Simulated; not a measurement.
# FeO2Cl2, a composed functional: a self-consistent calculation at fixed positions

Program: an electronic-structure code (development build), plane waves with its own PAW datasets. The cell is a known structure type with other elements put in, at an estimated volume. It was generated, and needn't be a real material.

## Input

Lengths are in Å, energies in eV and positions fractional. Keys for the starting density, mixing and convergence are left out.

```yaml
crystal:
  lattice:
    - [0.0, 3.41742829, 0.0]
    - [3.41742829, 0.0, 0.0]
    - [1.70871365, 1.70871365, -6.2552597]
  atoms:
    - { symbol: Fe, position: [0.0, 0.0, 0.0], spin: 4.0 }
    - { symbol: O, position: [0.0, 0.5, 0.0] }
    - { symbol: O, position: [0.5, 0.0, 0.0] }
    - { symbol: Cl, position: [0.25, 0.75, 0.5] }
    - { symbol: Cl, position: [0.75, 0.25, 0.5] }
kpoints:
  mp_grid: { grid: [6, 6, 3], shift: [0, 0, 0] }
magnetization:
  spin_polarized: true
scf:
  occupations: { method: fermi_dirac, width: 0.0826 }
hamiltonian:
  pseudopotentials: { kind: paw }
  xc:
    exchange: pbe
    correlation: pbe
    exx: { coeff: 0.238, omega: 0.204 }
basis:
  ecutwfc: 420
```

## Result

- Free energy: -7768.4499 eV per cell, -1553.6900 eV per atom (its zero depends on the PAW datasets)
- Energy extrapolated to zero smearing: -7768.4419 eV per cell
- Valence electrons: 42
- k-points at the start of the run: 34
- Spin: collinear
- Total spin moment of the cell: about 4.1 μB

Electrons near each atom are the smooth valence density's integral over a sphere (radii in Å: Fe 1.40, O 0.95, Cl 1.28). The spheres may overlap, only waves up to 11 Å⁻¹ are summed, and the values aren't ionic charges. The spin moments are the program's own, from other spheres that don't overlap.

| Atom | Electrons | Spin moment, μB |
|---|---|---|
| Fe 1 | 17.90 | 2.70 |
| O 2 | 5.81 | 0.41 |
| O 3 | 5.83 | 0.37 |
| Cl 4 | 6.18 | 0.01 |
| Cl 5 | 6.18 | 0.01 |

Long-wave Fourier components of the smooth valence density, as its integral over the cell times exp(-iG·r), in electrons:

| h k l | d, Å | Re | Im |
|---|---|---|---|
| 0 0 1 | 6.255 | 14.0 | 0.00 |
| 0 1 0 | 3.297 | 11.6 | 0.00 |
| 0 1 1 | 3.297 | 11.6 | 0.00 |
| 1 0 0 | 3.297 | 11.5 | 0.00 |
| 1 0 1 | 3.297 | 11.5 | 0.00 |
| 0 0 2 | 3.128 | 27.8 | 0.00 |
| 0 1 2 | 2.643 | 10.4 | 0.00 |
| 1 0 2 | 2.643 | 10.3 | 0.00 |
| 0 1 -1 | 2.643 | 10.4 | 0.00 |
| 1 0 -1 | 2.643 | 10.3 | 0.00 |
| 1 1 1 | 2.417 | -2.73 | 0.00 |
| 1 -1 0 | 2.417 | -2.73 | 0.00 |
| 1 1 2 | 2.254 | 6.25 | 0.00 |
| 1 1 0 | 2.254 | 6.25 | 0.00 |

This state isn't known to be the ground state.
